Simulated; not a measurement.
# Eu2Se, a composed functional: a self-consistent calculation at fixed positions

Program: an electronic-structure code (development build), plane waves with its own PAW datasets. The cell is a known structure type with other elements put in, at an estimated volume. It was generated, and needn't be a real material.

## Input

Lengths are in Å, energies in eV and positions fractional. Keys for the starting density, mixing and convergence are left out.

```yaml
crystal:
  lattice:
    - [0.0, 3.783373, 3.783373]
    - [3.783373, 0.0, 3.783373]
    - [3.783373, 3.783373, 0.0]
  atoms:
    - { symbol: Eu, position: [0.25, 0.25, 0.25] }
    - { symbol: Eu, position: [0.75, 0.75, 0.75] }
    - { symbol: Se, position: [0.0, 0.0, 0.0] }
kpoints:
  mp_grid: { grid: [4, 4, 4], shift: [0.0, 0.0, 0.0] }
magnetization:
  spin_polarized: false
scf:
  occupations: { method: fermi_dirac }
  lower_state_search: "off"
hamiltonian:
  pseudopotentials: { kind: paw }
  xc: { exchange: rpbe, correlation: none }
basis:
  ecutwfc: 420
```

## Result

- Free energy: -22777.9705 eV per cell, -7592.6568 eV per atom (its zero depends on the PAW datasets)
- Energy extrapolated to zero smearing: -22777.0547 eV per cell
- Valence electrons: 50
- k-points at the start of the run: 8
- Spin: not polarised

Electrons near each atom are the smooth valence density's integral over a sphere (radii in Å: Eu 1.40, Se 1.40). The spheres may overlap, only waves up to 11 Å⁻¹ are summed, and the values aren't ionic charges.

| Atom | Electrons |
|---|---|
| Eu 1 | 14.73 |
| Eu 2 | 14.73 |
| Se 3 | 14.99 |

Long-wave Fourier components of the smooth valence density, as its integral over the cell times exp(-iG·r), in electrons:

| h k l | d, Å | Re | Im |
|---|---|---|---|
| 0 0 1 | 4.369 | 13.1 | 0.00 |
| 0 1 0 | 4.369 | 13.1 | 0.00 |
| 1 0 0 | 4.369 | 13.1 | 0.00 |
| 1 1 1 | 4.369 | 13.1 | 0.00 |
| 0 1 1 | 3.783 | -10.4 | 0.00 |
| 1 0 1 | 3.783 | -10.4 | 0.00 |
| 1 1 0 | 3.783 | -10.4 | 0.00 |
| 0 1 -1 | 2.675 | 27.5 | 0.00 |
| 1 0 -1 | 2.675 | 27.5 | 0.00 |
| 1 1 2 | 2.675 | 27.5 | 0.00 |
| 1 2 1 | 2.675 | 27.5 | 0.00 |
| 1 -1 0 | 2.675 | 27.5 | 0.00 |
| 2 1 1 | 2.675 | 27.5 | 0.00 |
| 0 1 2 | 2.281 | 8.72 | 0.00 |

A later search on this cell and these settings reached a lower state, so the state above isn't the ground state.
